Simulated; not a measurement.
# P3Ca3Ag3, r2SCAN with spin-orbit coupling: a self-consistent calculation at fixed positions

Program: an electronic-structure code (development build), plane waves with its own PAW datasets. The cell is a crystal's, with a point defect. It was generated, and needn't be a real material.

## Input

Lengths are in Å, energies in eV and positions fractional. Keys for the starting density, mixing and convergence are left out.

```yaml
crystal:
  lattice:
    - [7.170035, 0.005246, -0.062971]
    - [-3.580475, 6.300555, -0.054936]
    - [-0.037309, -0.059124, 4.249712]
  atoms:
    - { symbol: P, position: [0.419522, 0.673672, 0.045244] }
    - { symbol: Ca, position: [0.617456, 0.307783, 0.989079] }
    - { symbol: Ag, position: [0.232766, 0.977476, 0.988985] }
    - { symbol: Ag, position: [0.75008, 0.769945, 0.959209] }
    - { symbol: Ag, position: [0.987444, 0.267776, 0.011408] }
    - { symbol: Ca, position: [0.610255, 0.040824, 0.529495] }
    - { symbol: Ca, position: [0.399838, 0.408366, 0.480801] }
    - { symbol: P, position: [0.995469, 0.517888, 0.511628] }
    - { symbol: P, position: [0.011254, 0.044093, 0.46045] }
kpoints:
  mp_grid: { grid: [3, 3, 4], shift: [0.5, 0.5, 0.0] }
magnetization:
  noncollinear: true
  spin_orbit: true
scf:
  occupations: { method: cold, width: 0.0234 }
hamiltonian:
  pseudopotentials: { kind: paw_fr }
  xc: r2scan
basis:
  ecutwfc: 500
```

## Result

- Free energy: -30527.3866 eV per cell, -3391.9318 eV per atom (its zero depends on the PAW datasets)
- Energy extrapolated to zero smearing: -30527.3869 eV per cell
- Valence electrons: 102
- k-points at the start of the run: 19
- Spin: spinor wavefunctions, with every site's spin moment under 0.01 μB

Electrons near each atom are the smooth valence density's integral over a sphere (radii in Å: P 1.39, Ca 1.40, Ag 1.40). The spheres may overlap, only waves up to 11 Å⁻¹ are summed, and the values aren't ionic charges.

| Atom | Electrons |
|---|---|
| P 1 | 4.70 |
| Ca 2 | 8.70 |
| Ag 3 | 18.04 |
| Ag 4 | 18.28 |
| Ag 5 | 18.10 |
| Ca 6 | 8.54 |
| Ca 7 | 8.62 |
| P 8 | 4.09 |
| P 9 | 4.37 |

Long-wave Fourier components of the smooth valence density, as the integral over the cell of the density times exp(-iG·r), in electrons:

| h k l | d, Å | Re | Im |
|---|---|---|---|
| 0 1 0 | 6.301 | 13.3 | -9.20 |
| 1 0 0 | 6.234 | 3.94 | 5.35 |
| 1 -1 0 | 6.229 | 10.7 | 2.36 |
| 0 0 1 | 4.248 | 35.2 | 3.37 |
| 1 1 0 | 3.626 | -4.81 | -14.4 |
| 1 -2 0 | 3.623 | -11.0 | -27.1 |
| 2 -1 0 | 3.585 | -14.9 | 17.2 |
| 0 1 -1 | 3.568 | 14.0 | 0.41 |
| 1 0 -1 | 3.559 | 18.2 | 5.00 |
| 1 -1 -1 | 3.512 | 4.98 | -6.09 |
| 1 -1 1 | 3.507 | 9.57 | -4.23 |
| 0 1 1 | 3.478 | 6.09 | 5.67 |
| 1 0 1 | 3.464 | 9.39 | 2.32 |
| 0 2 0 | 3.151 | -7.39 | 12.8 |

This state isn't known to be the ground state.
